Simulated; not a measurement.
# Sn2S2Ho2, PBE: a self-consistent calculation at fixed positions

Program: an electronic-structure code (development build), plane waves with its own PAW datasets. The cell is a known structure type with other elements put in, then strained and with its atoms displaced. It was generated, and needn't be a real material.

## Input

Lengths are in Å, energies in eV and positions fractional. Keys for the starting density, mixing and convergence are left out.

```yaml
crystal:
  lattice:
    - [4.060242, -0.05031, -0.089986]
    - [-0.05031, 4.111255, 0.055487]
    - [-0.162992, 0.100503, 7.295297]
  atoms:
    - { symbol: Sn, position: [0.753692, 0.240553, 0.995632] }
    - { symbol: Sn, position: [0.24511, 0.740202, 0.004181] }
    - { symbol: S, position: [0.253953, 0.262839, 0.643797] }
    - { symbol: S, position: [0.751251, 0.752828, 0.360859] }
    - { symbol: Ho, position: [0.238922, 0.255436, 0.225034] }
    - { symbol: Ho, position: [0.73457, 0.763663, 0.774487] }
kpoints:
  mp_grid: { grid: [5, 5, 3], shift: [0.0, 0.0, 0.0] }
magnetization:
  spin_polarized: false
scf:
  occupations: { method: fermi_dirac }
  lower_state_search: "off"
hamiltonian:
  pseudopotentials: { kind: paw }
  xc: pbe
basis:
  ecutwfc: 420
```

## Result

- Free energy: -36485.7107 eV per cell, -6080.9518 eV per atom (its zero depends on the PAW datasets)
- Energy extrapolated to zero smearing: -36485.1634 eV per cell
- Valence electrons: 82
- k-points at the start of the run: 38
- Spin: not polarised

Electrons near each atom are the smooth valence density's integral over a sphere (radii in Å: Sn 1.40, S 1.32, Ho 1.40). The spheres may overlap, only waves up to 11 Å⁻¹ are summed, and the values aren't ionic charges.

| Atom | Electrons |
|---|---|
| Sn 1 | 12.85 |
| Sn 2 | 12.84 |
| S 3 | 5.19 |
| S 4 | 5.19 |
| Ho 5 | 19.39 |
| Ho 6 | 19.38 |

Long-wave Fourier components of the smooth valence density, as its integral over the cell times exp(-iG·r), in electrons:

| h k l | d, Å | Re | Im |
|---|---|---|---|
| 0 0 1 | 7.288 | 24.4 | 0.12 |
| 0 1 0 | 4.109 | 0.56 | -0.03 |
| 1 0 0 | 4.056 | 0.05 | -0.03 |
| 0 0 2 | 3.644 | -11.5 | -0.03 |
| 0 1 1 | 3.621 | -23.9 | 1.45 |
| 1 0 -1 | 3.612 | 25.6 | 2.48 |
| 0 1 -1 | 3.540 | 24.2 | -1.71 |
| 1 0 1 | 3.480 | -24.2 | -2.68 |
| 1 -1 0 | 2.922 | 15.5 | 4.91 |
| 1 1 0 | 2.853 | -15.5 | 0.71 |
| 1 0 -2 | 2.772 | 14.0 | 0.74 |
| 0 1 2 | 2.763 | -12.2 | 0.92 |
| 1 -1 -1 | 2.760 | -12.8 | 1.47 |
| 0 1 -2 | 2.691 | 10.6 | -0.62 |

This state isn't known to be the ground state.
